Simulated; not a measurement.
# H2Y, PBE: a self-consistent calculation at fixed positions

Program: an electronic-structure code (development build), plane waves with its own PAW datasets. The cell matches entry 9009050 of the Crystallography Open Database, at 1.027 times its volume per atom.

## Input

Lengths are in Å, energies in eV and positions fractional. Keys for the starting density, mixing and convergence are left out.

```yaml
crystal:
  lattice:
    - [0.0, 2.622779, 2.622779]
    - [2.622779, 0.0, 2.622779]
    - [2.622779, 2.622779, 0.0]
  atoms:
    - { symbol: H, position: [0.25, 0.25, 0.25] }
    - { symbol: H, position: [0.75, 0.75, 0.75] }
    - { symbol: "Y", position: [0.0, 0.0, 0.0] }
kpoints:
  mp_grid: { grid: [6, 6, 6], shift: [0.0, 0.0, 0.0] }
magnetization:
  spin_polarized: false
scf:
  occupations: { method: fermi_dirac }
  lower_state_search: "off"
hamiltonian:
  pseudopotentials: { kind: paw }
  xc: pbe
basis:
  ecutwfc: 420
```

## Result

- Free energy: -3882.5571 eV per cell, -1294.1857 eV per atom (its zero depends on the PAW datasets)
- Energy extrapolated to zero smearing: -3882.5471 eV per cell
- Valence electrons: 13
- k-points at the start of the run: 16
- Spin: not polarised

Electrons near each atom are the smooth valence density's integral over a sphere (radii in Å: H 0.66, Y 1.40). The spheres may overlap, only waves up to 11 Å⁻¹ are summed, and the values aren't ionic charges.

| Atom | Electrons |
|---|---|
| H 1 | 0.68 |
| H 2 | 0.68 |
| Y 3 | 8.87 |

Long-wave Fourier components of the smooth valence density, as its integral over the cell times exp(-iG·r), in electrons:

| h k l | d, Å | Re | Im |
|---|---|---|---|
| 0 0 1 | 3.029 | 5.25 | 0.00 |
| 0 1 0 | 3.029 | 5.25 | 0.00 |
| 1 0 0 | 3.029 | 5.25 | 0.00 |
| 1 1 1 | 3.029 | 5.25 | 0.00 |
| 0 1 1 | 2.623 | 3.13 | 0.00 |
| 1 0 1 | 2.623 | 3.13 | 0.00 |
| 1 1 0 | 2.623 | 3.13 | 0.00 |
| 1 2 1 | 1.855 | 3.29 | 0.00 |
| 2 1 1 | 1.855 | 3.29 | 0.00 |
| 0 1 -1 | 1.855 | 3.29 | 0.00 |
| 1 0 -1 | 1.855 | 3.29 | 0.00 |
| 1 1 2 | 1.855 | 3.29 | 0.00 |
| 1 -1 0 | 1.855 | 3.29 | 0.00 |
| 0 1 2 | 1.582 | 1.53 | 0.00 |

This state isn't known to be the ground state.
